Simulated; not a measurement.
# GaI4S8, r2SCAN: a self-consistent calculation at fixed positions

Program: an electronic-structure code (development build), plane waves with its own PAW datasets. The cell is a known structure type with other elements put in, at an estimated volume. It was generated, and needn't be a real material.

## Input

Lengths are in Å, energies in eV and positions fractional. Keys for the starting density, mixing and convergence are left out.

```yaml
crystal:
  lattice:
    - [0.0, 5.720073, 5.720073]
    - [5.720073, 0.0, 5.720073]
    - [5.720073, 5.720073, 0.0]
  atoms:
    - { symbol: Ga, position: [0.0, 0.0, 0.0] }
    - { symbol: I, position: [0.60535, 0.60535, 0.60535] }
    - { symbol: I, position: [0.18395, 0.60535, 0.60535] }
    - { symbol: I, position: [0.60535, 0.60535, 0.18395] }
    - { symbol: I, position: [0.60535, 0.18395, 0.60535] }
    - { symbol: S, position: [0.36717, 0.36717, 0.36717] }
    - { symbol: S, position: [0.89849, 0.36717, 0.36717] }
    - { symbol: S, position: [0.36717, 0.36717, 0.89849] }
    - { symbol: S, position: [0.36717, 0.89849, 0.36717] }
    - { symbol: S, position: [0.86705, 0.86705, 0.86705] }
    - { symbol: S, position: [0.39885, 0.86705, 0.86705] }
    - { symbol: S, position: [0.86705, 0.86705, 0.39885] }
    - { symbol: S, position: [0.86705, 0.39885, 0.86705] }
kpoints:
  mp_grid: { grid: [3, 3, 3], shift: [0.0, 0.0, 0.0] }
magnetization:
  spin_polarized: false
scf:
  occupations: { method: fermi_dirac }
  lower_state_search: "off"
hamiltonian:
  pseudopotentials: { kind: paw }
  xc: r2scan
basis:
  ecutwfc: 500
```

## Result

- Free energy: -41136.0826 eV per cell, -3164.3140 eV per atom (its zero depends on the PAW datasets)
- Energy extrapolated to zero smearing: -41135.8170 eV per cell
- Valence electrons: 129
- k-points at the start of the run: 4
- Spin: not polarised

Electrons near each atom are the smooth valence density's integral over a sphere (radii in Å: Ga 1.40, I 1.40, S 1.32). The spheres may overlap, only waves up to 11 Å⁻¹ are summed, and the values aren't ionic charges.

| Atom | Electrons |
|---|---|
| Ga 1 | 11.55 |
| I 2 | 14.89 |
| I 3 | 14.89 |
| I 4 | 14.89 |
| I 5 | 14.89 |
| S 6 | 5.01 |
| S 7 | 5.01 |
| S 8 | 5.01 |
| S 9 | 5.01 |
| S 10 | 5.00 |
| S 11 | 5.00 |
| S 12 | 5.00 |
| S 13 | 5.00 |

Long-wave Fourier components of the smooth valence density, as its integral over the cell times exp(-iG·r), in electrons:

| h k l | d, Å | Re | Im |
|---|---|---|---|
| 0 0 1 | 6.605 | -17.4 | 13.8 |
| 0 1 0 | 6.605 | -17.4 | 13.8 |
| 1 0 0 | 6.605 | -17.4 | 13.8 |
| 1 1 1 | 6.605 | -17.4 | -13.8 |
| 0 1 1 | 5.720 | 21.5 | 0.00 |
| 1 0 1 | 5.720 | 21.5 | 0.00 |
| 1 1 0 | 5.720 | 21.5 | 0.00 |
| 0 1 -1 | 4.045 | 13.5 | 0.00 |
| 1 0 -1 | 4.045 | 13.5 | 0.00 |
| 1 1 2 | 4.045 | 13.5 | 0.00 |
| 1 2 1 | 4.045 | 13.5 | 0.00 |
| 1 -1 0 | 4.045 | 13.5 | 0.00 |
| 2 1 1 | 4.045 | 13.5 | 0.00 |
| 1 1 -1 | 3.449 | 20.6 | -15.4 |

This state isn't known to be the ground state.
